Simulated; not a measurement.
# Nb2H4HfCo2Sn, r2SCAN: a self-consistent calculation at fixed positions

Program: an electronic-structure code (development build), plane waves with its own PAW datasets. The cell is a stack of two films. It was generated, and needn't be a real material.

## Input

Lengths are in Å, energies in eV and positions fractional. Keys for the starting density, mixing and convergence are left out.

```yaml
crystal:
  lattice:
    - [3.838385, 0.012135, 0.010673]
    - [1.908683, -3.314618, 0.005726]
    - [0.025909, -0.001091, 9.336632]
  atoms:
    - { symbol: Nb, position: [0.682091, 0.385414, 0.022671] }
    - { symbol: Nb, position: [0.04846, 0.648032, 0.232348] }
    - { symbol: H, position: [0.074742, 0.664838, 0.057457] }
    - { symbol: H, position: [0.400252, 0.983688, 0.281599] }
    - { symbol: H, position: [0.708128, 0.305301, 0.184486] }
    - { symbol: H, position: [0.069929, 0.671384, 0.369022] }
    - { symbol: Hf, position: [0.467152, 0.995608, 0.537441] }
    - { symbol: Co, position: [0.064562, 0.646898, 0.648325] }
    - { symbol: Co, position: [0.419723, 0.042244, 0.896907] }
    - { symbol: Sn, position: [0.781382, 0.288918, 0.781213] }
kpoints:
  mp_grid: { grid: [5, 5, 2], shift: [0.0, 0.5, 0.5] }
magnetization:
  spin_polarized: false
scf:
  occupations: { method: fermi_dirac, width: 0.0681 }
  lower_state_search: "off"
hamiltonian:
  pseudopotentials: { kind: paw }
  xc: r2scan
basis:
  ecutwfc: 500
```

## Result

- Free energy: -41216.1036 eV per cell, -4121.6104 eV per atom (its zero depends on the PAW datasets)
- Energy extrapolated to zero smearing: -41216.0623 eV per cell
- Valence electrons: 104
- k-points at the start of the run: 25
- Spin: not polarised

Electrons near each atom are the smooth valence density's integral over a sphere (radii in Å: Nb 1.40, H 0.66, Hf 1.40, Co 1.39, Sn 1.40). The spheres may overlap, only waves up to 11 Å⁻¹ are summed, and the values aren't ionic charges.

| Atom | Electrons |
|---|---|
| Nb 1 | 12.02 |
| Nb 2 | 11.86 |
| H 3 | 0.75 |
| H 4 | 0.62 |
| H 5 | 0.82 |
| H 6 | 1.08 |
| Hf 7 | 24.07 |
| Co 8 | 17.35 |
| Co 9 | 17.25 |
| Sn 10 | 13.03 |

Long-wave Fourier components of the smooth valence density, as its integral over the cell times exp(-iG·r), in electrons:

| h k l | d, Å | Re | Im |
|---|---|---|---|
| 0 0 1 | 9.336 | -4.47 | 25.2 |
| 0 0 2 | 4.668 | 8.08 | -10.5 |
| 1 0 0 | 3.332 | -11.0 | -2.49 |
| 0 1 0 | 3.321 | 10.6 | 0.82 |
| 1 1 0 | 3.314 | -21.6 | 6.76 |
| 1 0 1 | 3.143 | -1.71 | 3.66 |
| 1 0 -1 | 3.134 | -0.15 | 15.8 |
| 0 1 1 | 3.129 | -2.32 | -6.83 |
| 0 1 -1 | 3.128 | -16.1 | -23.6 |
| 1 1 1 | 3.128 | 19.6 | -13.9 |
| 1 1 -1 | 3.118 | 13.9 | -3.24 |
| 0 0 3 | 3.112 | -6.00 | 24.5 |
| 1 0 2 | 2.718 | -30.0 | -16.5 |
| 1 1 2 | 2.709 | -1.61 | -12.0 |

This state isn't known to be the ground state.
